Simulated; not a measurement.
# Sr4Cu2O6, PBE +U: a self-consistent calculation at fixed positions

Program: an electronic-structure code (development build), plane waves with its own PAW datasets. The cell matches entry 2002247 of the Crystallography Open Database, at 1.034 times its volume per atom.

## Input

Lengths are in Å, energies in eV and positions fractional. Keys for the starting density, mixing and convergence are left out.

```yaml
crystal:
  lattice:
    - [-6.41584059, 1.9781501, 1.76223238]
    - [12.83168119, -3.95630019, 3.52446477]
    - [6.41584059, 1.9781501, -1.76223238]
  atoms:
    - { symbol: Sr, position: [0.5, 0.1762, 0.8524] }
    - { symbol: Sr, position: [0.5, 0.6762, 0.8524] }
    - { symbol: Sr, position: [0.5, 0.3238, 0.1476] }
    - { symbol: Sr, position: [0.5, 0.8238, 0.1476] }
    - { symbol: Cu, position: [0.5, 0.0, 0.5] }
    - { symbol: Cu, position: [0.5, 0.5, 0.5] }
    - { symbol: O, position: [0.5, 0.077, 0.654] }
    - { symbol: O, position: [0.5, 0.577, 0.654] }
    - { symbol: O, position: [0.5, 0.423, 0.346] }
    - { symbol: O, position: [0.5, 0.923, 0.346] }
    - { symbol: O, position: [0.0, 0.0, 0.0] }
    - { symbol: O, position: [0.0, 0.5, 0.0] }
kpoints:
  mp_grid: { grid: [7, 3, 5], shift: [0.0, 0.5, 0.0] }
magnetization:
  spin_polarized: true
scf:
  occupations: { method: fermi_dirac }
hamiltonian:
  pseudopotentials: { kind: paw }
  xc: pbe
  hubbard:
    projectors: all-electron-ortho-atomic
    sites: [{ species: Cu, l: d, u_eff: 3.31 }]
basis:
  ecutwfc: 420
```

## Result

- Free energy: -30840.5241 eV per cell, -2570.0437 eV per atom (its zero depends on the PAW datasets)
- Energy extrapolated to zero smearing: -30840.4986 eV per cell
- Valence electrons: 114
- k-points at the start of the run: 53
- Spin: collinear, with every site's spin moment under 0.01 μB

Electrons near each atom are the smooth valence density's integral over a sphere (radii in Å: Sr 1.40, Cu 1.40, O 0.95). The spheres may overlap, only waves up to 11 Å⁻¹ are summed, and the values aren't ionic charges.

| Atom | Electrons |
|---|---|
| Sr 1 | 8.11 |
| Sr 2 | 8.11 |
| Sr 3 | 8.11 |
| Sr 4 | 8.11 |
| Cu 5 | 19.02 |
| Cu 6 | 19.02 |
| O 7 | 5.62 |
| O 8 | 5.62 |
| O 9 | 5.62 |
| O 10 | 5.62 |
| O 11 | 5.65 |
| O 12 | 5.65 |

Long-wave Fourier components of the smooth valence density, as its integral over the cell times exp(-iG·r), in electrons:

| h k l | d, Å | Re | Im |
|---|---|---|---|
| 1 -2 -1 | 6.416 | 29.6 | 0.00 |
| 0 0 1 | 3.781 | -18.8 | 0.00 |
| 1 -2 0 | 3.781 | -18.8 | 0.00 |
| 0 2 0 | 3.399 | 38.5 | 0.00 |
| 1 0 -1 | 3.399 | 38.5 | 0.00 |
| 2 -4 -2 | 3.208 | 7.84 | 0.00 |
| 1 -2 -2 | 2.904 | -19.1 | 0.00 |
| 2 -4 -1 | 2.904 | -19.1 | 0.00 |
| 1 -4 -1 | 2.720 | 35.1 | 0.00 |
| 2 -2 -2 | 2.720 | 35.1 | 0.00 |
| 0 2 -1 | 2.632 | -51.2 | 0.00 |
| 1 0 0 | 2.632 | -51.2 | 0.00 |
| 1 -4 0 | 2.435 | -8.96 | 0.00 |
| 0 2 1 | 2.435 | -8.96 | 0.00 |

This state isn't known to be the ground state.
